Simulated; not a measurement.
# Er2Ge2Be2, PBE: a self-consistent calculation at fixed positions

Program: an electronic-structure code (development build), plane waves with its own PAW datasets. The cell is a known structure type with other elements put in, then strained and with its atoms displaced. It was generated, and needn't be a real material.

## Input

Lengths are in Å, energies in eV and positions fractional. Keys for the starting density, mixing and convergence are left out.

```yaml
crystal:
  lattice:
    - [3.838151, -0.015927, 0.028934]
    - [-0.015927, 3.802461, 0.013657]
    - [0.054398, 0.025675, 7.140567]
  atoms:
    - { symbol: Er, position: [0.266473, 0.269537, 0.680135] }
    - { symbol: Er, position: [0.746513, 0.715374, 0.413028] }
    - { symbol: Ge, position: [0.277295, 0.237369, 0.272523] }
    - { symbol: Ge, position: [0.754873, 0.7155, 0.772165] }
    - { symbol: Be, position: [0.735679, 0.259375, 0.979795] }
    - { symbol: Be, position: [0.31228, 0.704989, 0.018235] }
kpoints:
  mp_grid: { grid: [5, 5, 3], shift: [0.5, 0.0, 0.5] }
magnetization:
  spin_polarized: false
scf:
  occupations: { method: fermi_dirac }
  lower_state_search: "off"
hamiltonian:
  pseudopotentials: { kind: paw }
  xc: pbe
basis:
  ecutwfc: 420
```

## Result

- Free energy: -32948.0620 eV per cell, -5491.3437 eV per atom (its zero depends on the PAW datasets)
- Energy extrapolated to zero smearing: -32947.5637 eV per cell
- Valence electrons: 76
- k-points at the start of the run: 38
- Spin: not polarised

Electrons near each atom are the smooth valence density's integral over a sphere (radii in Å: Er 1.40, Ge 1.40, Be 1.31). The spheres may overlap, only waves up to 11 Å⁻¹ are summed, and the values aren't ionic charges.

| Atom | Electrons |
|---|---|
| Er 1 | 20.28 |
| Er 2 | 20.24 |
| Ge 3 | 13.05 |
| Ge 4 | 13.43 |
| Be 5 | 1.74 |
| Be 6 | 1.64 |

Long-wave Fourier components of the smooth valence density, as its integral over the cell times exp(-iG·r), in electrons:

| h k l | d, Å | Re | Im |
|---|---|---|---|
| 0 0 1 | 7.140 | -22.6 | 7.81 |
| 1 0 0 | 3.838 | -4.12 | 0.34 |
| 0 1 0 | 3.802 | -7.49 | -0.52 |
| 0 0 2 | 3.570 | -21.9 | 7.85 |
| 1 0 1 | 3.402 | 2.59 | -3.05 |
| 0 1 1 | 3.366 | 4.89 | -6.65 |
| 1 0 -1 | 3.359 | -0.72 | -4.62 |
| 0 1 -1 | 3.346 | 1.13 | -0.62 |
| 1 -1 0 | 2.712 | 43.8 | -6.70 |
| 1 1 0 | 2.690 | -43.3 | -1.05 |
| 1 0 2 | 2.634 | -20.3 | 14.9 |
| 0 1 2 | 2.612 | -20.4 | 12.8 |
| 1 0 -2 | 2.594 | 23.5 | 13.8 |
| 0 1 -2 | 2.593 | 21.8 | 15.9 |

This state isn't known to be the ground state.
